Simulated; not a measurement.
# Lu2S6La2, PBE: a self-consistent calculation at fixed positions

Program: an electronic-structure code (development build), plane waves with its own PAW datasets. The cell is a known structure type with other elements put in, then strained and with its atoms displaced. It was generated, and needn't be a real material.

## Input

Lengths are in Å, energies in eV and positions fractional. Keys for the starting density, mixing and convergence are left out.

```yaml
crystal:
  lattice:
    - [4.043209, 0.082747, -0.050756]
    - [1.88841, -6.133347, 0.014073]
    - [0.123067, 0.059427, -9.316684]
  atoms:
    - { symbol: Lu, position: [0.997438, 0.005117, 0.000418] }
    - { symbol: Lu, position: [0.99911, 0.998235, 0.501455] }
    - { symbol: S, position: [0.342469, 0.28546, 0.939174] }
    - { symbol: S, position: [0.638708, 0.715062, 0.444744] }
    - { symbol: S, position: [0.646833, 0.718824, 0.058039] }
    - { symbol: S, position: [0.368409, 0.276819, 0.561738] }
    - { symbol: S, position: [0.075762, 0.833629, 0.747706] }
    - { symbol: S, position: [0.906536, 0.171888, 0.24304] }
    - { symbol: La, position: [0.759977, 0.490162, 0.744566] }
    - { symbol: La, position: [0.260371, 0.498788, 0.247464] }
kpoints:
  mp_grid: { grid: [5, 3, 2], shift: [0.0, 0.0, 0.0] }
magnetization:
  spin_polarized: false
scf:
  occupations: { method: fermi_dirac }
  lower_state_search: "off"
hamiltonian:
  pseudopotentials: { kind: paw }
  xc: pbe
basis:
  ecutwfc: 420
```

## Result

- Free energy: -47398.2985 eV per cell, -4739.8299 eV per atom (its zero depends on the PAW datasets)
- Energy extrapolated to zero smearing: -47398.2975 eV per cell
- Valence electrons: 108
- k-points at the start of the run: 16
- Spin: not polarised

Electrons near each atom are the smooth valence density's integral over a sphere (radii in Å: Lu 1.40, S 1.32, La 1.40). The spheres may overlap, only waves up to 11 Å⁻¹ are summed, and the values aren't ionic charges.

| Atom | Electrons |
|---|---|
| Lu 1 | 22.95 |
| Lu 2 | 22.91 |
| S 3 | 5.40 |
| S 4 | 5.39 |
| S 5 | 5.38 |
| S 6 | 5.41 |
| S 7 | 5.50 |
| S 8 | 5.52 |
| La 9 | 8.15 |
| La 10 | 8.15 |

Long-wave Fourier components of the smooth valence density, as its integral over the cell times exp(-iG·r), in electrons:

| h k l | d, Å | Re | Im |
|---|---|---|---|
| 0 0 1 | 9.314 | -0.01 | 0.47 |
| 0 1 0 | 6.170 | 29.0 | -1.13 |
| 0 1 -1 | 5.173 | 1.27 | -1.43 |
| 0 1 1 | 5.116 | -1.13 | -0.83 |
| 0 0 2 | 4.657 | 32.0 | -1.86 |
| 1 0 0 | 3.887 | 35.9 | 0.77 |
| 1 1 0 | 3.792 | 35.5 | 0.12 |
| 0 1 -2 | 3.739 | 43.6 | 0.58 |
| 0 1 2 | 3.696 | 43.0 | 0.01 |
| 1 0 1 | 3.624 | -2.19 | 0.71 |
| 1 0 -1 | 3.552 | 3.37 | -1.10 |
| 1 1 1 | 3.537 | 2.51 | -0.99 |
| 1 1 -1 | 3.488 | -3.12 | -0.05 |
| 0 0 3 | 3.105 | -0.11 | 0.57 |

This state isn't known to be the ground state.
